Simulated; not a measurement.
# LuCdS2, PBEsol: a self-consistent calculation at fixed positions

Program: an electronic-structure code (development build), plane waves with its own PAW datasets. The cell is a known structure type with other elements put in, then strained and with its atoms displaced. It was generated, and needn't be a real material.

## Input

Lengths are in Å, energies in eV and positions fractional. Keys for the starting density, mixing and convergence are left out.

```yaml
crystal:
  lattice:
    - [3.901195, -0.003053, -0.020885]
    - [-1.953241, 3.405737, -0.036236]
    - [-1.990035, 1.036758, 7.063514]
  atoms:
    - { symbol: Lu, position: [0.498904, 0.491846, 0.506692] }
    - { symbol: Cd, position: [0.004214, 0.011148, 0.996541] }
    - { symbol: S, position: [0.25011, 0.763248, 0.704908] }
    - { symbol: S, position: [0.752958, 0.224001, 0.301985] }
kpoints:
  mp_grid: { grid: [5, 5, 3], shift: [0.0, 0.0, 0.0] }
magnetization:
  spin_polarized: false
scf:
  occupations: { method: tetrahedron }
  lower_state_search: "off"
hamiltonian:
  pseudopotentials: { kind: paw }
  xc: pbesol
basis:
  ecutwfc: 420
```

## Result

- Free energy: -24569.9858 eV per cell, -6142.4964 eV per atom (its zero depends on the PAW datasets)
- Valence electrons: 57
- k-points at the start of the run: 38
- Spin: not polarised

Electrons near each atom are the smooth valence density's integral over a sphere (radii in Å: Lu 1.40, Cd 1.40, S 1.32). The spheres may overlap, only waves up to 11 Å⁻¹ are summed, and the values aren't ionic charges.

| Atom | Electrons |
|---|---|
| Lu 1 | 22.92 |
| Cd 2 | 18.51 |
| S 3 | 5.36 |
| S 4 | 5.33 |

Long-wave Fourier components of the smooth valence density, as its integral over the cell times exp(-iG·r), in electrons:

| h k l | d, Å | Re | Im |
|---|---|---|---|
| 0 0 1 | 7.066 | -7.66 | 1.41 |
| 0 0 2 | 3.533 | 28.0 | -0.69 |
| 0 1 0 | 3.375 | -3.03 | -1.91 |
| 1 -1 -1 | 3.342 | -2.69 | 0.32 |
| 1 0 0 | 3.328 | -3.73 | -0.51 |
| 1 0 -1 | 3.244 | 26.2 | 0.13 |
| 1 -1 0 | 3.231 | 26.0 | 0.12 |
| 0 1 1 | 3.214 | 26.0 | -0.62 |
| 0 1 -1 | 2.901 | 34.3 | 0.64 |
| 1 -1 -2 | 2.848 | 33.8 | 0.63 |
| 1 0 1 | 2.821 | 33.9 | -0.79 |
| 1 0 -2 | 2.674 | -1.16 | -2.24 |
| 1 -1 1 | 2.652 | -1.79 | 2.04 |
| 0 1 2 | 2.619 | -1.66 | 0.19 |

This state isn't known to be the ground state.
